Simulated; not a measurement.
# Cr2F6, r2SCAN: a self-consistent calculation at fixed positions

Program: an electronic-structure code (development build), plane waves with its own PAW datasets. The cell matches entry 2102653 of the Crystallography Open Database, at 0.999 times its volume per atom.

## Input

Lengths are in Å, energies in eV and positions fractional. Keys for the starting density, mixing and convergence are left out.

```yaml
crystal:
  lattice:
    - [2.45450474, 1.41711086, 4.40810178]
    - [-2.45450474, 1.41711086, 4.40810178]
    - [0.0, -2.83422171, 4.40810178]
  atoms:
    - { symbol: Cr, position: [0.0, 0.0, 0.0], spin: 3.0 }
    - { symbol: Cr, position: [0.5, 0.5, 0.5], spin: -3.0 }
    - { symbol: F, position: [0.8771, 0.6229, 0.25] }
    - { symbol: F, position: [0.25, 0.8771, 0.6229] }
    - { symbol: F, position: [0.6229, 0.25, 0.8771] }
    - { symbol: F, position: [0.1229, 0.3771, 0.75] }
    - { symbol: F, position: [0.75, 0.1229, 0.3771] }
    - { symbol: F, position: [0.3771, 0.75, 0.1229] }
kpoints:
  mp_grid: { grid: [5, 5, 5], shift: [0.5, 0.5, 0.5] }
magnetization:
  spin_polarized: true
scf:
  occupations: { method: fermi_dirac, width: 0.0845 }
hamiltonian:
  pseudopotentials: { kind: paw }
  xc: r2scan
basis:
  ecutwfc: 500
```

## Result

- Free energy: -11631.3990 eV per cell, -1453.9249 eV per atom (its zero depends on the PAW datasets)
- Energy extrapolated to zero smearing: -11631.3990 eV per cell
- Valence electrons: 70
- k-points at the start of the run: 23
- Spin: collinear
- Total spin moment of the cell: about 0.0 μB

Electrons near each atom are the smooth valence density's integral over a sphere (radii in Å: Cr 1.40, F 0.96). The spheres may overlap, only waves up to 11 Å⁻¹ are summed, and the values aren't ionic charges. The spin moments are the program's own, from other spheres that don't overlap.

| Atom | Electrons | Spin moment, μB |
|---|---|---|
| Cr 1 | 14.28 | 2.37 |
| Cr 2 | 14.28 | -2.37 |
| F 3 | 6.79 | 0.00 |
| F 4 | 6.79 | 0.00 |
| F 5 | 6.79 | 0.00 |
| F 6 | 6.79 | 0.00 |
| F 7 | 6.79 | 0.00 |
| F 8 | 6.79 | 0.00 |

Long-wave Fourier components of the smooth valence density, as its integral over the cell times exp(-iG·r), in electrons:

| h k l | d, Å | Re | Im |
|---|---|---|---|
| 1 0 1 | 3.576 | 24.8 | 0.00 |
| 1 1 0 | 3.576 | 24.8 | 0.00 |
| 0 1 1 | 3.576 | 24.8 | 0.00 |
| 2 1 1 | 2.610 | 12.7 | 0.00 |
| 1 1 2 | 2.610 | 12.7 | 0.00 |
| 1 2 1 | 2.610 | 12.7 | 0.00 |
| 0 1 -1 | 2.454 | 2.30 | 0.00 |
| 1 0 -1 | 2.454 | 2.30 | 0.00 |
| 1 -1 0 | 2.454 | 2.30 | 0.00 |
| 2 2 2 | 2.204 | -11.9 | 0.00 |
| 1 0 2 | 2.144 | -20.9 | 0.00 |
| 2 0 1 | 2.144 | 20.9 | 0.00 |
| 2 1 0 | 2.144 | -20.9 | 0.00 |
| 0 1 2 | 2.144 | 20.9 | 0.00 |

This state isn't known to be the ground state.
